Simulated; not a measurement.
# NiTb2Ge4Al6, PBE: a self-consistent calculation at fixed positions

Program: an electronic-structure code (development build), plane waves with its own PAW datasets. The cell is disordered. It was generated, and needn't be a real material.

## Input

Lengths are in Å, energies in eV and positions fractional. Keys for the starting density, mixing and convergence are left out.

```yaml
crystal:
  lattice:
    - [5.216228, -0.565118, -0.776823]
    - [-0.354801, 6.092236, -0.670991]
    - [0.640304, -0.06753, 8.219583]
  atoms:
    - { symbol: Ni, position: [0.124142, 0.8836, 0.574841] }
    - { symbol: Tb, position: [0.437087, 0.832298, 0.000442] }
    - { symbol: Tb, position: [0.275927, 0.519286, 0.290019] }
    - { symbol: Ge, position: [0.304294, 0.189039, 0.814841] }
    - { symbol: Ge, position: [0.923544, 0.078653, 0.951608] }
    - { symbol: Al, position: [0.549395, 0.760384, 0.646508] }
    - { symbol: Al, position: [0.797833, 0.567952, 0.434549] }
    - { symbol: Al, position: [0.004815, 0.242415, 0.507369] }
    - { symbol: Al, position: [0.227209, 0.028051, 0.299247] }
    - { symbol: Ge, position: [0.883964, 0.490062, 0.004302] }
    - { symbol: Ge, position: [0.661055, 0.934945, 0.3862] }
    - { symbol: Al, position: [0.112766, 0.528609, 0.744412] }
    - { symbol: Al, position: [0.587264, 0.308343, 0.612981] }
kpoints:
  mp_grid: { grid: [4, 3, 3], shift: [0.5, 0.0, 0.5] }
magnetization:
  spin_polarized: false
scf:
  occupations: { method: fermi_dirac }
  lower_state_search: "off"
hamiltonian:
  pseudopotentials: { kind: paw }
  xc: pbe
basis:
  ecutwfc: 420
```

## Result

- Free energy: -46121.2161 eV per cell, -3547.7859 eV per atom (its zero depends on the PAW datasets)
- Energy extrapolated to zero smearing: -46120.3577 eV per cell
- Valence electrons: 130
- k-points at the start of the run: 18
- Spin: not polarised

Electrons near each atom are the smooth valence density's integral over a sphere (radii in Å: Ni 1.38, Tb 1.40, Ge 1.40, Al 1.40). The spheres may overlap, only waves up to 11 Å⁻¹ are summed, and the values aren't ionic charges.

| Atom | Electrons |
|---|---|
| Ni 1 | 17.61 |
| Tb 2 | 16.91 |
| Tb 3 | 16.99 |
| Ge 4 | 13.08 |
| Ge 5 | 12.86 |
| Al 6 | 2.13 |
| Al 7 | 2.41 |
| Al 8 | 2.53 |
| Al 9 | 2.16 |
| Ge 10 | 12.82 |
| Ge 11 | 13.08 |
| Al 12 | 2.23 |
| Al 13 | 2.17 |

Long-wave Fourier components of the smooth valence density, as its integral over the cell times exp(-iG·r), in electrons:

| h k l | d, Å | Re | Im |
|---|---|---|---|
| 0 0 1 | 8.152 | 9.94 | 0.63 |
| 0 1 0 | 6.019 | 16.6 | 13.0 |
| 1 0 0 | 5.226 | 4.70 | -20.2 |
| 0 1 -1 | 5.184 | -17.9 | -27.3 |
| 1 0 -1 | 4.587 | -6.90 | -2.28 |
| 0 1 1 | 4.560 | 4.62 | 7.85 |
| 1 -1 0 | 4.293 | -6.12 | 13.2 |
| 1 0 1 | 4.233 | 3.77 | 16.8 |
| 0 0 2 | 4.076 | 24.8 | 18.6 |
| 1 -1 1 | 3.834 | 18.4 | 18.8 |
| 1 -1 -1 | 3.763 | -38.8 | 0.06 |
| 1 1 0 | 3.672 | -0.34 | -5.67 |
| 0 1 -2 | 3.606 | 6.78 | 13.9 |
| 1 1 -1 | 3.544 | -25.4 | -28.1 |

This state isn't known to be the ground state.
